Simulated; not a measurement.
# Zn3Ge2S8K2, r2SCAN: a self-consistent calculation at fixed positions

Program: an electronic-structure code (development build), plane waves with its own PAW datasets. The cell is a known structure type with other elements put in, at an estimated volume. It was generated, and needn't be a real material.

## Input

Lengths are in Å, energies in eV and positions fractional. Keys for the starting density, mixing and convergence are left out.

```yaml
crystal:
  lattice:
    - [4.610511, 4.017547, 0.0]
    - [4.610511, -4.017547, 0.0]
    - [0.750815, 0.0, -9.256937]
  atoms:
    - { symbol: Zn, position: [0.63938, 0.36062, 0.5] }
    - { symbol: Zn, position: [0.15704, 0.84296, 0.5] }
    - { symbol: Zn, position: [0.47977, 0.52023, 0.0] }
    - { symbol: Ge, position: [0.10308, 0.42846, 0.27003] }
    - { symbol: Ge, position: [0.57154, 0.89692, 0.72997] }
    - { symbol: S, position: [0.226, 0.2706, 0.4598] }
    - { symbol: S, position: [0.7294, 0.774, 0.5402] }
    - { symbol: S, position: [0.248, 0.2766, 0.0777] }
    - { symbol: S, position: [0.7234, 0.752, 0.9223] }
    - { symbol: S, position: [0.7606, 0.3964, 0.2591] }
    - { symbol: S, position: [0.6036, 0.2394, 0.7409] }
    - { symbol: S, position: [0.1622, 0.7646, 0.2555] }
    - { symbol: S, position: [0.2354, 0.8378, 0.7445] }
    - { symbol: K, position: [0.6326, 0.936, 0.2286] }
    - { symbol: K, position: [0.064, 0.3674, 0.7714] }
kpoints:
  mp_grid: { grid: [3, 3, 2], shift: [0.0, 0.0, 0.0] }
magnetization:
  spin_polarized: false
scf:
  occupations: { method: fermi_dirac }
  lower_state_search: "off"
hamiltonian:
  pseudopotentials: { kind: paw }
  xc: r2scan
basis:
  ecutwfc: 500
```

## Result

- Free energy: -28926.0254 eV per cell, -1928.4017 eV per atom (its zero depends on the PAW datasets)
- Energy extrapolated to zero smearing: -28926.0254 eV per cell
- Valence electrons: 130
- k-points at the start of the run: 8
- Spin: not polarised

Electrons near each atom are the smooth valence density's integral over a sphere (radii in Å: Zn 1.40, Ge 1.40, S 1.32, K 1.40). The spheres may overlap, only waves up to 11 Å⁻¹ are summed, and the values aren't ionic charges.

| Atom | Electrons |
|---|---|
| Zn 1 | 11.10 |
| Zn 2 | 11.06 |
| Zn 3 | 11.17 |
| Ge 4 | 13.80 |
| Ge 5 | 13.80 |
| S 6 | 5.48 |
| S 7 | 5.48 |
| S 8 | 5.47 |
| S 9 | 5.47 |
| S 10 | 5.48 |
| S 11 | 5.48 |
| S 12 | 5.46 |
| S 13 | 5.46 |
| K 14 | 7.86 |
| K 15 | 7.86 |

Long-wave Fourier components of the smooth valence density, as its integral over the cell times exp(-iG·r), in electrons:

| h k l | d, Å | Re | Im |
|---|---|---|---|
| 0 0 1 | 9.257 | -14.4 | 0.00 |
| 0 1 0 | 6.049 | -12.2 | 2.83 |
| 1 0 0 | 6.049 | -12.2 | -2.83 |
| 0 1 1 | 5.192 | -18.0 | 15.8 |
| 1 0 1 | 5.192 | -18.0 | -15.8 |
| 0 1 -1 | 4.945 | -1.09 | -15.1 |
| 1 0 -1 | 4.945 | -1.09 | 15.1 |
| 0 0 2 | 4.628 | -10.2 | 0.00 |
| 1 1 0 | 4.595 | -9.52 | 0.00 |
| 1 1 1 | 4.255 | -1.12 | 0.00 |
| 1 -1 0 | 4.018 | -6.60 | 8.75 |
| 1 1 -1 | 3.990 | -15.1 | 0.00 |
| 0 1 2 | 3.774 | -8.38 | -6.33 |
| 1 0 2 | 3.774 | -8.38 | 6.33 |

This state isn't known to be the ground state.
